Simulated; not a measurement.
# GeAg2S4Ba, HSE06: a self-consistent calculation at fixed positions

Program: an electronic-structure code (development build), plane waves with its own PAW datasets. The cell is strained, with displaced atoms. It was generated, and needn't be a real material.

## Input

Lengths are in Å, energies in eV and positions fractional. Keys for the starting density, mixing and convergence are left out.

```yaml
crystal:
  lattice:
    - [-3.54017, 3.354513, 3.706184]
    - [3.470133, -3.430386, 3.711154]
    - [3.313512, 3.203727, -3.770804]
  atoms:
    - { symbol: Ge, position: [0.509006, 0.509428, 0.016899] }
    - { symbol: Ag, position: [0.752658, 0.265028, 0.477018] }
    - { symbol: Ag, position: [0.241142, 0.760774, 0.497615] }
    - { symbol: S, position: [0.529522, 0.536368, 0.363299] }
    - { symbol: S, position: [0.499402, 0.860343, 0.03355] }
    - { symbol: S, position: [0.132359, 0.122222, 0.593727] }
    - { symbol: S, position: [0.854932, 0.458191, 0.989473] }
    - { symbol: Ba, position: [0.998263, 0.006931, 0.994333] }
kpoints:
  mp_grid: { grid: [2, 2, 2], shift: [0, 0, 0] }
magnetization:
  spin_polarized: false
scf:
  occupations: { method: fermi_dirac, width: 0.0164 }
hamiltonian:
  pseudopotentials: { kind: paw }
  xc: hse06
basis:
  ecutwfc: 420
```

## Result

The hybrid ran on the mesh above. Its free energy and density were then corrected to a 4×4×4 mesh, by adding the change that a PBE run showed between the two meshes.

- Free energy: -29053.3945 eV per cell, -3631.6743 eV per atom (its zero depends on the PAW datasets)
- Valence electrons: 86
- k-points at the start of the run: 8
- Spin: not polarised

Electrons near each atom are the smooth valence density's integral over a sphere (radii in Å: Ge 1.40, Ag 1.40, S 1.32, Ba 1.40). The spheres may overlap, only waves up to 11 Å⁻¹ are summed, and the values aren't ionic charges.

| Atom | Electrons |
|---|---|
| Ge 1 | 13.76 |
| Ag 2 | 18.21 |
| Ag 3 | 18.15 |
| S 4 | 5.76 |
| S 5 | 5.61 |
| S 6 | 5.49 |
| S 7 | 5.47 |
| Ba 8 | 7.42 |

Long-wave Fourier components of the smooth valence density, as the integral over the cell of the density times exp(-iG·r), in electrons:

| h k l | d, Å | Re | Im |
|---|---|---|---|
| 1 0 -1 | 5.049 | -12.2 | -0.93 |
| 0 1 -1 | 4.959 | -7.61 | -1.55 |
| 0 1 0 | 4.953 | -8.39 | 0.62 |
| 1 -1 0 | 4.875 | -11.4 | -2.22 |
| 1 0 0 | 4.857 | -7.32 | 1.77 |
| 0 0 1 | 4.554 | -11.8 | -4.95 |
| 1 1 -1 | 3.708 | -19.0 | 3.70 |
| 1 -1 -1 | 3.385 | 31.4 | 2.71 |
| 1 -1 1 | 3.273 | 32.3 | 4.29 |
| 0 2 -1 | 2.954 | 36.1 | 1.68 |
| 2 0 -1 | 2.949 | 37.5 | 6.74 |
| 1 1 -2 | 2.915 | 35.3 | -12.5 |
| 2 -1 -1 | 2.864 | -2.44 | -5.74 |
| 1 -2 0 | 2.848 | -4.21 | 4.05 |

This state isn't known to be the ground state.
